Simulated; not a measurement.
# Dy4Cu4O4H4, PBE: a self-consistent calculation at fixed positions

Program: an electronic-structure code (development build), plane waves with its own PAW datasets. The cell is a known structure type with other elements put in, then strained and with its atoms displaced. It was generated, and needn't be a real material.

## Input

Lengths are in Å, energies in eV and positions fractional. Keys for the starting density, mixing and convergence are left out.

```yaml
crystal:
  lattice:
    - [5.981717, 0.073849, -0.116247]
    - [0.088824, 7.024747, 0.335044]
    - [-2.330449, 0.218107, 5.340726]
  atoms:
    - { symbol: Dy, position: [0.372185, 0.383026, 0.737711] }
    - { symbol: Dy, position: [0.136828, 0.875502, 0.265018] }
    - { symbol: Dy, position: [0.621694, 0.622231, 0.264365] }
    - { symbol: Dy, position: [0.865414, 0.110404, 0.738386] }
    - { symbol: Cu, position: [0.262467, 0.124537, 0.988153] }
    - { symbol: Cu, position: [0.236941, 0.627637, 0.000134] }
    - { symbol: Cu, position: [0.748568, 0.878605, 0.011495] }
    - { symbol: Cu, position: [0.750934, 0.377443, 0.978537] }
    - { symbol: O, position: [0.164621, 0.359768, 0.174034] }
    - { symbol: O, position: [0.327455, 0.864448, 0.809976] }
    - { symbol: O, position: [0.839705, 0.641603, 0.820891] }
    - { symbol: O, position: [0.654928, 0.136767, 0.169084] }
    - { symbol: H, position: [0.206093, 0.37243, 0.379541] }
    - { symbol: H, position: [0.288695, 0.865389, 0.615543] }
    - { symbol: H, position: [0.788896, 0.625735, 0.616622] }
    - { symbol: H, position: [0.712924, 0.129673, 0.381039] }
kpoints:
  mp_grid: { grid: [4, 3, 4], shift: [0.0, 0.0, 0.5] }
magnetization:
  spin_polarized: false
scf:
  occupations: { method: fermi_dirac }
  lower_state_search: "off"
hamiltonian:
  pseudopotentials: { kind: paw }
  xc: pbe
basis:
  ecutwfc: 420
```

## Result

- Free energy: -71225.0186 eV per cell, -4451.5637 eV per atom (its zero depends on the PAW datasets)
- Energy extrapolated to zero smearing: -71223.4589 eV per cell
- Valence electrons: 184
- k-points at the start of the run: 24
- Spin: not polarised

Electrons near each atom are the smooth valence density's integral over a sphere (radii in Å: Dy 1.40, Cu 1.40, O 0.95, H 0.66). The spheres may overlap, only waves up to 11 Å⁻¹ are summed, and the values aren't ionic charges.

| Atom | Electrons |
|---|---|
| Dy 1 | 18.43 |
| Dy 2 | 18.41 |
| Dy 3 | 18.34 |
| Dy 4 | 18.37 |
| Cu 5 | 18.96 |
| Cu 6 | 19.00 |
| Cu 7 | 19.01 |
| Cu 8 | 19.02 |
| O 9 | 5.60 |
| O 10 | 5.67 |
| O 11 | 5.63 |
| O 12 | 5.63 |
| H 13 | 0.82 |
| H 14 | 0.94 |
| H 15 | 0.84 |
| H 16 | 0.82 |

Long-wave Fourier components of the smooth valence density, as its integral over the cell times exp(-iG·r), in electrons:

| h k l | d, Å | Re | Im |
|---|---|---|---|
| 0 1 0 | 7.000 | 0.84 | 1.77 |
| 1 0 0 | 5.428 | -1.54 | -0.89 |
| 0 0 1 | 5.277 | 70.4 | 2.73 |
| 1 0 -1 | 4.968 | 1.57 | -0.63 |
| 1 1 0 | 4.423 | 23.1 | 3.07 |
| 0 1 1 | 4.419 | 30.4 | -1.64 |
| 1 -1 0 | 4.167 | 20.6 | -1.30 |
| 1 -1 -1 | 4.115 | 9.44 | -1.29 |
| 0 1 -1 | 4.034 | -28.3 | 0.00 |
| 1 1 -1 | 3.990 | 12.0 | 0.85 |
| 0 2 0 | 3.500 | 1.86 | 0.19 |
| 1 0 1 | 3.175 | -0.80 | 1.05 |
| 0 2 1 | 3.053 | -0.80 | 2.44 |
| 1 2 0 | 3.027 | -3.88 | 3.18 |

This state isn't known to be the ground state.
